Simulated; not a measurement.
# Cd6Sn2, r2SCAN: a self-consistent calculation at fixed positions

Program: an electronic-structure code (development build), plane waves with its own PAW datasets. The cell is a known structure type with other elements put in, at an estimated volume. It was generated, and needn't be a real material.

## Input

Lengths are in Å, energies in eV and positions fractional. Keys for the starting density, mixing and convergence are left out.

```yaml
crystal:
  lattice:
    - [6.333265, 0.0, 0.0]
    - [0.0, 4.983553, 0.0]
    - [0.0, 0.0, 5.468065]
  atoms:
    - { symbol: Cd, position: [0.0, 0.5, 0.667] }
    - { symbol: Cd, position: [0.5, 0.0, 0.333] }
    - { symbol: Sn, position: [0.0, 0.0, 0.333] }
    - { symbol: Sn, position: [0.5, 0.5, 0.667] }
    - { symbol: Cd, position: [0.25, 0.0, 0.833] }
    - { symbol: Cd, position: [0.75, 0.0, 0.833] }
    - { symbol: Cd, position: [0.75, 0.5, 0.167] }
    - { symbol: Cd, position: [0.25, 0.5, 0.167] }
kpoints:
  mp_grid: { grid: [3, 4, 4], shift: [0.5, 0.0, 0.0] }
magnetization:
  spin_polarized: false
scf:
  occupations: { method: gaussian, width: 0.0209 }
  lower_state_search: "off"
hamiltonian:
  pseudopotentials: { kind: paw }
  xc: r2scan
basis:
  ecutwfc: 500
```

## Result

- Free energy: -61685.0306 eV per cell, -7710.6288 eV per atom (its zero depends on the PAW datasets)
- Energy extrapolated to zero smearing: -61685.0304 eV per cell
- Valence electrons: 148
- k-points at the start of the run: 18
- Spin: not polarised

Electrons near each atom are the smooth valence density's integral over a sphere (radii in Å: Cd 1.40, Sn 1.40). The spheres may overlap, only waves up to 11 Å⁻¹ are summed, and the values aren't ionic charges.

| Atom | Electrons |
|---|---|
| Cd 1 | 18.76 |
| Cd 2 | 18.76 |
| Sn 3 | 12.26 |
| Sn 4 | 12.26 |
| Cd 5 | 18.76 |
| Cd 6 | 18.76 |
| Cd 7 | 18.76 |
| Cd 8 | 18.76 |

Long-wave Fourier components of the smooth valence density, as its integral over the cell times exp(-iG·r), in electrons:

| h k l | d, Å | Re | Im |
|---|---|---|---|
| 0 0 1 | 5.468 | 5.89 | 0.00 |
| 1 0 1 | 4.139 | 0.00 | 9.91 |
| 1 0 -1 | 4.139 | 0.00 | -9.91 |
| 1 1 0 | 3.916 | -11.4 | 0.00 |
| 1 -1 0 | 3.916 | -11.4 | 0.00 |
| 0 1 1 | 3.683 | 0.00 | 9.76 |
| 0 1 -1 | 3.683 | 0.00 | -9.76 |
| 1 1 1 | 3.184 | 5.41 | 0.00 |
| 1 1 -1 | 3.184 | 5.41 | 0.00 |
| 1 -1 1 | 3.184 | 5.41 | 0.00 |
| 1 -1 -1 | 3.184 | 5.41 | 0.00 |
| 2 0 0 | 3.167 | -10.8 | 0.00 |
| 2 0 1 | 2.740 | -45.2 | 0.00 |
| 2 0 -1 | 2.740 | -45.2 | 0.00 |

This state isn't known to be the ground state.
